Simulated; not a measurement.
# O2Gd2S, a composed functional: a self-consistent calculation at fixed positions

Program: an electronic-structure code (development build), plane waves with its own PAW datasets. The cell is strained, with displaced atoms. It was generated, and needn't be a real material.

## Input

Lengths are in Å, energies in eV and positions fractional. Keys for the starting density, mixing and convergence are left out.

```yaml
crystal:
  lattice:
    - [1.925559, 3.321903, 0.013432]
    - [-1.963157, 3.34361, 0.001992]
    - [0.019795, 0.01541, 6.688084]
  atoms:
    - { symbol: O, position: [0.302646, 0.318438, 0.365678] }
    - { symbol: O, position: [0.646171, 0.668468, 0.628082] }
    - { symbol: Gd, position: [0.693008, 0.653942, 0.272971], spin: 7.0 }
    - { symbol: Gd, position: [0.331105, 0.325715, 0.717835], spin: -7.0 }
    - { symbol: S, position: [0.024829, 0.988981, 0.005932] }
kpoints:
  mp_grid: { grid: [3, 3, 2], shift: [0, 0, 0] }
magnetization:
  spin_polarized: true
scf:
  occupations: { method: fermi_dirac, width: 0.0133 }
hamiltonian:
  pseudopotentials: { kind: paw }
  xc:
    exchange: pbe
    correlation: pbe
    exx: { coeff: 0.264, omega: 0.234 }
basis:
  ecutwfc: 420
```

## Result

The hybrid ran on the mesh above. Its free energy and density were then corrected to a 5×5×3 mesh, by adding the change that a PBE run showed between the two meshes.

- Free energy: -20718.1925 eV per cell, -4143.6385 eV per atom (its zero depends on the PAW datasets)
- Valence electrons: 54
- k-points at the start of the run: 10
- Spin: collinear
- Total spin moment of the cell: about 0.0 μB

Electrons near each atom are the smooth valence density's integral over a sphere (radii in Å: O 0.95, Gd 1.40, S 1.32). The spheres may overlap, only waves up to 11 Å⁻¹ are summed, and the values aren't ionic charges. The spin moments are the program's own, from other spheres that don't overlap.

| Atom | Electrons | Spin moment, μB |
|---|---|---|
| O 1 | 5.76 | -0.02 |
| O 2 | 5.75 | 0.02 |
| Gd 3 | 15.75 | 6.81 |
| Gd 4 | 15.68 | -6.87 |
| S 5 | 5.48 | 0.00 |

Long-wave Fourier components of the smooth valence density, as the integral over the cell of the density times exp(-iG·r), in electrons:

| h k l | d, Å | Re | Im |
|---|---|---|---|
| 0 0 1 | 6.688 | -7.98 | -0.52 |
| 0 1 0 | 3.375 | -13.0 | -0.69 |
| 0 0 2 | 3.344 | -18.8 | -1.49 |
| 1 0 0 | 3.342 | -11.0 | -0.55 |
| 1 1 0 | 3.333 | -15.1 | -1.29 |
| 0 1 -1 | 3.017 | -4.12 | -0.07 |
| 0 1 1 | 3.010 | 19.0 | 1.70 |
| 1 0 1 | 2.999 | 19.8 | -1.98 |
| 1 1 1 | 2.988 | -3.27 | 1.43 |
| 1 0 -1 | 2.981 | -5.40 | 2.73 |
| 1 1 -1 | 2.977 | 19.6 | -1.24 |
| 0 1 -2 | 2.379 | 7.89 | 0.29 |
| 1 0 2 | 2.373 | 9.72 | 1.02 |
| 0 1 2 | 2.372 | 11.6 | 0.92 |

This state isn't known to be the ground state. The atoms' spin moments are those before the correction to the finer mesh.
